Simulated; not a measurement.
# Ag3Ca3P3, a composed functional: a self-consistent calculation at fixed positions

Program: an electronic-structure code (development build), plane waves with its own PAW datasets. The cell is a known structure type with other elements put in, then strained and with its atoms displaced. It was generated, and needn't be a real material.

## Input

Lengths are in Å, energies in eV and positions fractional. Keys for the starting density, mixing and convergence are left out.

```yaml
crystal:
  lattice:
    - [7.209853, -0.124833, -0.038544]
    - [-3.713035, 6.219412, 0.061047]
    - [-0.022846, 0.028592, 4.233992]
  atoms:
    - { symbol: Ag, position: [0.270155, 0.040761, 0.039237] }
    - { symbol: Ag, position: [0.787824, 0.747556, 0.92809] }
    - { symbol: Ag, position: [0.047335, 0.313236, 0.019579] }
    - { symbol: Ca, position: [0.608265, 0.050316, 0.4986] }
    - { symbol: Ca, position: [0.432951, 0.434593, 0.485751] }
    - { symbol: Ca, position: [0.99331, 0.557637, 0.59883] }
    - { symbol: P, position: [0.350521, 0.673661, 0.013976] }
    - { symbol: P, position: [0.680475, 0.320199, 0.98846] }
    - { symbol: P, position: [0.966267, 0.93158, 0.52136] }
kpoints:
  mp_grid: { grid: [3, 3, 4], shift: [0.5, 0.5, 0.0] }
magnetization:
  spin_polarized: false
scf:
  occupations: { method: fermi_dirac }
  lower_state_search: "off"
hamiltonian:
  pseudopotentials: { kind: paw }
  xc: { exchange: r2scan, correlation: pbe }
basis:
  ecutwfc: 500
```

## Result

- Free energy: -30558.8432 eV per cell, -3395.4270 eV per atom (its zero depends on the PAW datasets)
- Energy extrapolated to zero smearing: -30558.8415 eV per cell
- Valence electrons: 102
- k-points at the start of the run: 19
- Spin: not polarised

Electrons near each atom are the smooth valence density's integral over a sphere (radii in Å: Ag 1.40, Ca 1.40, P 1.39). The spheres may overlap, only waves up to 11 Å⁻¹ are summed, and the values aren't ionic charges.

| Atom | Electrons |
|---|---|
| Ag 1 | 18.04 |
| Ag 2 | 18.33 |
| Ag 3 | 18.18 |
| Ca 4 | 8.47 |
| Ca 5 | 8.41 |
| Ca 6 | 8.62 |
| P 7 | 4.58 |
| P 8 | 4.70 |
| P 9 | 4.75 |

Long-wave Fourier components of the smooth valence density, as the integral over the cell of the density times exp(-iG·r), in electrons:

| h k l | d, Å | Re | Im |
|---|---|---|---|
| 1 -1 0 | 6.315 | 9.45 | -4.83 |
| 0 1 0 | 6.154 | 2.19 | -4.27 |
| 1 0 0 | 6.127 | 12.3 | -1.95 |
| 0 0 1 | 4.234 | 27.0 | 4.93 |
| 1 -2 0 | 3.620 | -11.3 | -28.6 |
| 2 -1 0 | 3.603 | -5.45 | 14.1 |
| 1 -1 -1 | 3.543 | 10.0 | -4.30 |
| 1 1 0 | 3.513 | -26.0 | -7.57 |
| 0 1 1 | 3.510 | -2.23 | -7.57 |
| 1 -1 1 | 3.491 | 13.5 | -0.23 |
| 1 0 -1 | 3.486 | 25.6 | -12.0 |
| 1 0 1 | 3.479 | 4.46 | -2.32 |
| 0 1 -1 | 3.466 | 17.5 | 3.29 |
| 2 -2 0 | 3.158 | 0.32 | -12.2 |

This state isn't known to be the ground state.
